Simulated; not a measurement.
# C2H4F, PBE: a self-consistent calculation at fixed positions

Program: an electronic-structure code (development build), plane waves with its own PAW datasets. The system is an isolated atom, molecule or cluster in a periodic box.

## Input

Lengths are in Å, energies in eV and positions fractional. Keys for the starting density, mixing and convergence are left out.

```yaml
crystal:
  lattice:
    - [9.621001, 0.0, 0.0]
    - [0.0, 10.466454, 0.0]
    - [0.0, 0.0, 10.886465]
  atoms:
    - { symbol: C, position: [0.49123795, 0.461887314, 0.547461463], spin: 0.0 }
    - { symbol: C, position: [0.430241418, 0.552003691, 0.455915607], spin: 1.0 }
    - { symbol: H, position: [0.603144335, 0.469798675, 0.544116887], spin: 0.0 }
    - { symbol: H, position: [0.458185962, 0.474394662, 0.640806177], spin: 0.0 }
    - { symbol: H, position: [0.457215165, 0.364033468, 0.523362395], spin: 0.0 }
    - { symbol: F, position: [0.396855665, 0.501335053, 0.359193823], spin: 0.0 }
    - { symbol: H, position: [0.493784876, 0.635966532, 0.447555546], spin: 0.0 }
kpoints:
  mp_grid: { grid: [1, 1, 1], shift: [0.0, 0.0, 0.0] }
magnetization:
  spin_polarized: true
scf:
  occupations: { method: fermi_dirac, width: 0.0893 }
hamiltonian:
  pseudopotentials: { kind: paw }
  xc: pbe
basis:
  ecutwfc: 420
```

## Result

- Free energy: -1371.7035 eV per cell, -195.9576 eV per atom (its zero depends on the PAW datasets)
- Energy extrapolated to zero smearing: -1371.7035 eV per cell
- Valence electrons: 19
- k-points at the start of the run: 1
- Spin: collinear
- Total spin moment of the cell: about 1.0 μB

Electrons near each atom are the smooth valence density's integral over a sphere (radii in Å: C 1.06, H 0.66, F 0.96). The spheres may overlap, only waves up to 11 Å⁻¹ are summed, and the values aren't ionic charges. The spin moments are the program's own, from other spheres that don't overlap.

| Atom | Electrons | Spin moment, μB |
|---|---|---|
| C 1 | 4.71 | 0.00 |
| C 2 | 5.29 | 0.16 |
| H 3 | 0.88 | 0.02 |
| H 4 | 0.89 | 0.01 |
| H 5 | 0.85 | 0.00 |
| F 6 | 6.99 | 0.09 |
| H 7 | 0.91 | 0.01 |

Long-wave Fourier components of the smooth valence density, as its integral over the cell times exp(-iG·r), in electrons:

| h k l | d, Å | Re | Im |
|---|---|---|---|
| 0 0 1 | 10.886 | -15.1 | -4.42 |
| 0 1 0 | 10.466 | -17.3 | 0.05 |
| 1 0 0 | 9.621 | -16.2 | -5.96 |
| 0 1 1 | 7.545 | 14.7 | 4.21 |
| 0 1 -1 | 7.545 | 12.5 | -4.31 |
| 1 0 1 | 7.209 | 9.53 | 7.39 |
| 1 0 -1 | 7.209 | 16.4 | 0.94 |
| 1 1 0 | 7.083 | 15.1 | 5.63 |
| 1 -1 0 | 7.083 | 14.2 | 5.55 |
| 1 1 1 | 5.937 | -9.70 | -7.18 |
| 1 1 -1 | 5.937 | -14.4 | -0.58 |
| 1 -1 1 | 5.937 | -6.93 | -6.74 |
| 1 -1 -1 | 5.937 | -15.6 | -0.92 |
| 0 0 2 | 5.443 | 6.45 | 5.07 |

This state isn't known to be the ground state.
